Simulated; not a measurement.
# Ga4F4Ca2, a composed functional: a self-consistent calculation at fixed positions

Program: an electronic-structure code (development build), plane waves with its own PAW datasets. The cell is a known structure type with other elements put in, at an estimated volume. It was generated, and needn't be a real material.

## Input

Lengths are in Å, energies in eV and positions fractional. Keys for the starting density, mixing and convergence are left out.

```yaml
crystal:
  lattice:
    - [3.691116, 0.0, 0.0]
    - [-1.845558, 3.196603, 0.0]
    - [0.0, 0.0, 15.772796]
  atoms:
    - { symbol: Ga, position: [0.33333, 0.66667, 0.17198] }
    - { symbol: Ga, position: [0.66667, 0.33333, 0.67198] }
    - { symbol: Ga, position: [0.33333, 0.66667, 0.32802] }
    - { symbol: Ga, position: [0.66667, 0.33333, 0.82802] }
    - { symbol: F, position: [0.33333, 0.66667, 0.60362] }
    - { symbol: F, position: [0.66667, 0.33333, 0.10362] }
    - { symbol: F, position: [0.33333, 0.66667, 0.89638] }
    - { symbol: F, position: [0.66667, 0.33333, 0.39638] }
    - { symbol: Ca, position: [0.0, 0.0, 0.0] }
    - { symbol: Ca, position: [0.0, 0.0, 0.5] }
kpoints:
  mp_grid: { grid: [6, 6, 2], shift: [0.0, 0.0, 0.0] }
magnetization:
  spin_polarized: false
scf:
  occupations: { method: fermi_dirac }
  lower_state_search: "off"
hamiltonian:
  pseudopotentials: { kind: paw }
  xc: { exchange: { rpbe: 0.78, slater: 0.22 }, correlation: lda }
basis:
  ecutwfc: 420
```

## Result

- Free energy: -22103.1304 eV per cell, -2210.3130 eV per atom (its zero depends on the PAW datasets)
- Energy extrapolated to zero smearing: -22103.0686 eV per cell
- Valence electrons: 100
- k-points at the start of the run: 14
- Spin: not polarised

Electrons near each atom are the smooth valence density's integral over a sphere (radii in Å: Ga 1.40, F 0.96, Ca 1.40). The spheres may overlap, only waves up to 11 Å⁻¹ are summed, and the values aren't ionic charges.

| Atom | Electrons |
|---|---|
| Ga 1 | 11.84 |
| Ga 2 | 11.84 |
| Ga 3 | 11.84 |
| Ga 4 | 11.84 |
| F 5 | 6.68 |
| F 6 | 6.68 |
| F 7 | 6.68 |
| F 8 | 6.68 |
| Ca 9 | 8.31 |
| Ca 10 | 8.31 |

Long-wave Fourier components of the smooth valence density, as its integral over the cell times exp(-iG·r), in electrons:

| h k l | d, Å | Re | Im |
|---|---|---|---|
| 0 0 2 | 7.886 | -2.28 | 0.00 |
| 0 0 4 | 3.943 | -23.0 | 0.00 |
| 0 1 0 | 3.197 | -18.4 | 0.00 |
| 1 0 0 | 3.197 | -18.4 | 0.00 |
| 1 -1 0 | 3.197 | -18.4 | 0.00 |
| 0 1 1 | 3.133 | 16.8 | 0.00 |
| 0 1 -1 | 3.133 | -16.8 | 0.00 |
| 1 0 1 | 3.133 | -16.8 | 0.00 |
| 1 0 -1 | 3.133 | 16.8 | 0.00 |
| 1 -1 1 | 3.133 | 16.8 | 0.00 |
| 1 -1 -1 | 3.133 | -16.8 | 0.00 |
| 1 0 2 | 2.962 | 18.2 | 0.00 |
| 1 0 -2 | 2.962 | 18.2 | 0.00 |
| 1 -1 2 | 2.962 | 18.2 | 0.00 |

This state isn't known to be the ground state.
